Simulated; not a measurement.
# GdS2H, r2SCAN: a self-consistent calculation at fixed positions

Program: an electronic-structure code (development build), plane waves with its own PAW datasets. The cell is a crystal's, with a point defect. It was generated, and needn't be a real material.

## Input

Lengths are in Å, energies in eV and positions fractional. Keys for the starting density, mixing and convergence are left out.

```yaml
crystal:
  lattice:
    - [3.570819, 0.008577, 0.023061]
    - [-1.777981, 3.074258, 0.013123]
    - [-1.741235, 1.073368, 6.583133]
  atoms:
    - { symbol: Gd, position: [0.465312, 0.431741, 0.496769] }
    - { symbol: S, position: [0.334134, 0.836286, 0.724207] }
    - { symbol: S, position: [0.723278, 0.175312, 0.272494] }
    - { symbol: H, position: [0.997144, 0.920329, 0.057691] }
kpoints:
  mp_grid: { grid: [6, 6, 3], shift: [0.5, 0.5, 0.5] }
magnetization:
  spin_polarized: false
scf:
  occupations: { method: fermi_dirac }
  lower_state_search: standard
hamiltonian:
  pseudopotentials: { kind: paw }
  xc: r2scan
basis:
  ecutwfc: 500
```

## Result

- Free energy: -11166.0343 eV per cell, -2791.5086 eV per atom (its zero depends on the PAW datasets)
- Energy extrapolated to zero smearing: -11165.9688 eV per cell
- Valence electrons: 31
- k-points at the start of the run: 54
- Spin: not polarised

Electrons near each atom are the smooth valence density's integral over a sphere (radii in Å: Gd 1.40, S 1.32, H 0.66). The spheres may overlap, only waves up to 11 Å⁻¹ are summed, and the values aren't ionic charges.

| Atom | Electrons |
|---|---|
| Gd 1 | 16.40 |
| S 2 | 5.57 |
| S 3 | 5.44 |
| H 4 | 0.38 |

Long-wave Fourier components of the smooth valence density, as the integral over the cell of the density times exp(-iG·r), in electrons:

| h k l | d, Å | Re | Im |
|---|---|---|---|
| 0 0 1 | 6.585 | -16.4 | -0.62 |
| 0 0 2 | 3.293 | 6.00 | -0.09 |
| 1 0 0 | 3.067 | -11.8 | -1.99 |
| 1 -1 -1 | 3.044 | -9.85 | 2.39 |
| 0 1 0 | 3.034 | -6.45 | -4.28 |
| 0 1 1 | 2.952 | 4.97 | 4.75 |
| 1 -1 0 | 2.945 | 5.56 | -1.72 |
| 1 0 -1 | 2.938 | 6.27 | 3.11 |
| 1 0 1 | 2.645 | 13.6 | 1.34 |
| 1 -1 -2 | 2.611 | 13.3 | -2.83 |
| 0 1 -1 | 2.594 | 11.6 | 3.78 |
| 0 1 2 | 2.447 | -7.81 | -4.01 |
| 1 -1 1 | 2.434 | -6.92 | 1.14 |
| 1 0 -2 | 2.414 | -5.98 | -1.66 |

This state isn't known to be the ground state. Spin polarisation was switched off, and a magnetic state may lie much lower.
